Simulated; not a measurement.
# Zn2Ag2F6, PBE: a self-consistent calculation at fixed positions

Program: an electronic-structure code (development build), plane waves with its own PAW datasets. The cell is a slab in vacuum. It was generated, and needn't be a real material.

## Input

Lengths are in Å, energies in eV and positions fractional. Keys for the starting density, mixing and convergence are left out.

```yaml
crystal:
  lattice:
    - [3.963599, 0.0, 0.0]
    - [0.031206, -3.969426, 0.0]
    - [0.0, 0.0, 20.028921]
  atoms:
    - { symbol: Zn, position: [0.454813, 0.470497, 0.063646] }
    - { symbol: Zn, position: [0.448893, 0.491754, 0.250614] }
    - { symbol: Ag, position: [0.011331, 0.97045, 0.138789] }
    - { symbol: Ag, position: [0.96569, 0.012874, 0.350472] }
    - { symbol: F, position: [0.46805, 0.030808, 0.047172] }
    - { symbol: F, position: [0.564693, 0.010499, 0.245934] }
    - { symbol: F, position: [0.009894, 0.501182, 0.05226] }
    - { symbol: F, position: [0.983505, 0.49938, 0.251336] }
    - { symbol: F, position: [0.536263, 0.543957, 0.135086] }
    - { symbol: F, position: [0.439513, 0.481762, 0.339236] }
kpoints:
  mp_grid: { grid: [5, 5, 1], shift: [0.0, 0.0, 0.0] }
magnetization:
  spin_polarized: false
scf:
  occupations: { method: fermi_dirac }
  lower_state_search: "off"
hamiltonian:
  pseudopotentials: { kind: paw }
  xc: pbe
basis:
  ecutwfc: 420
```

## Result

- Free energy: -26665.2027 eV per cell, -2666.5203 eV per atom (its zero depends on the PAW datasets)
- Energy extrapolated to zero smearing: -26665.1951 eV per cell
- Valence electrons: 104
- k-points at the start of the run: 13
- Spin: not polarised

Electrons near each atom are the smooth valence density's integral over a sphere (radii in Å: Zn 1.40, Ag 1.40, F 0.96). The spheres may overlap, only waves up to 11 Å⁻¹ are summed, and the values aren't ionic charges.

| Atom | Electrons |
|---|---|
| Zn 1 | 14.06 |
| Zn 2 | 12.16 |
| Ag 3 | 17.73 |
| Ag 4 | 17.65 |
| F 5 | 6.74 |
| F 6 | 6.70 |
| F 7 | 6.75 |
| F 8 | 6.73 |
| F 9 | 6.97 |
| F 10 | 6.72 |

Long-wave Fourier components of the smooth valence density, as its integral over the cell times exp(-iG·r), in electrons:

| h k l | d, Å | Re | Im |
|---|---|---|---|
| 0 0 1 | 20.029 | 26.2 | -75.4 |
| 0 0 2 | 10.014 | -18.6 | -17.6 |
| 0 0 3 | 6.676 | 14.3 | -15.2 |
| 0 0 4 | 5.007 | -11.7 | -29.5 |
| 0 0 5 | 4.006 | -13.2 | -2.53 |
| 0 1 0 | 3.969 | -1.54 | -1.29 |
| 1 0 0 | 3.963 | 0.08 | -2.97 |
| 0 1 1 | 3.894 | -8.30 | 1.16 |
| 0 1 -1 | 3.894 | -8.03 | 1.31 |
| 1 0 1 | 3.888 | -8.81 | -6.02 |
| 1 0 -1 | 3.888 | -7.66 | -2.52 |
| 0 1 2 | 3.690 | 3.76 | 5.16 |
| 0 1 -2 | 3.690 | -4.44 | -7.62 |
| 1 0 2 | 3.685 | -4.68 | 3.10 |

This state isn't known to be the ground state.
